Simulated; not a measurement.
# Rb2O2Rh, a composed functional: a self-consistent calculation at fixed positions

Program: an electronic-structure code (development build), plane waves with its own PAW datasets. The cell is a known structure type with other elements put in, at an estimated volume. It was generated, and needn't be a real material.

## Input

Lengths are in Å, energies in eV and positions fractional. Keys for the starting density, mixing and convergence are left out.

```yaml
crystal:
  lattice:
    - [0.0, 4.140585, 0.0]
    - [4.140585, 0.0, 0.0]
    - [2.070292, 2.070292, -6.5329]
  atoms:
    - { symbol: Rb, position: [0.3451, 0.3451, 0.3098] }
    - { symbol: Rb, position: [0.6549, 0.6549, 0.6902] }
    - { symbol: O, position: [0.1273, 0.1273, 0.7454] }
    - { symbol: O, position: [0.8727, 0.8727, 0.2546] }
    - { symbol: Rh, position: [0.0, 0.0, 0.0] }
kpoints:
  mp_grid: { grid: [3, 3, 2], shift: [0, 0, 0] }
magnetization:
  spin_polarized: false
scf:
  occupations: { method: fermi_dirac, width: 0.0363 }
hamiltonian:
  pseudopotentials: { kind: paw }
  xc: { exchange: pbe, correlation: pbe, exx: { coeff: 0.147 } }
basis:
  ecutwfc: 420
```

## Result

The hybrid ran on the mesh above. Its free energy and density were then corrected to a 5×5×3 mesh, by adding the change that a PBE run showed between the two meshes.

- Free energy: -14073.6868 eV per cell, -2814.7374 eV per atom (its zero depends on the PAW datasets)
- Valence electrons: 47
- k-points at the start of the run: 8
- Spin: not polarised

Electrons near each atom are the smooth valence density's integral over a sphere (radii in Å: Rb 1.40, O 0.95, Rh 1.40). The spheres may overlap, only waves up to 11 Å⁻¹ are summed, and the values aren't ionic charges.

| Atom | Electrons |
|---|---|
| Rb 1 | 7.49 |
| Rb 2 | 7.49 |
| O 3 | 5.81 |
| O 4 | 5.81 |
| Rh 5 | 17.72 |

Long-wave Fourier components of the smooth valence density, as its integral over the cell times exp(-iG·r), in electrons:

| h k l | d, Å | Re | Im |
|---|---|---|---|
| 0 0 1 | 6.533 | 9.65 | 0.00 |
| 0 1 0 | 3.947 | 13.6 | 0.00 |
| 0 1 1 | 3.947 | 13.6 | 0.00 |
| 1 0 0 | 3.947 | 13.6 | 0.00 |
| 1 0 1 | 3.947 | 13.6 | 0.00 |
| 0 0 2 | 3.267 | -4.64 | 0.00 |
| 0 1 2 | 3.001 | 12.1 | 0.00 |
| 0 1 -1 | 3.001 | 12.1 | 0.00 |
| 1 0 2 | 3.001 | 12.1 | 0.00 |
| 1 0 -1 | 3.001 | 12.1 | 0.00 |
| 1 -1 0 | 2.928 | 27.1 | 0.00 |
| 1 1 1 | 2.928 | 27.2 | 0.00 |
| 1 -1 -1 | 2.672 | 6.41 | 0.00 |
| 1 1 0 | 2.672 | 6.45 | 0.00 |

This state isn't known to be the ground state.
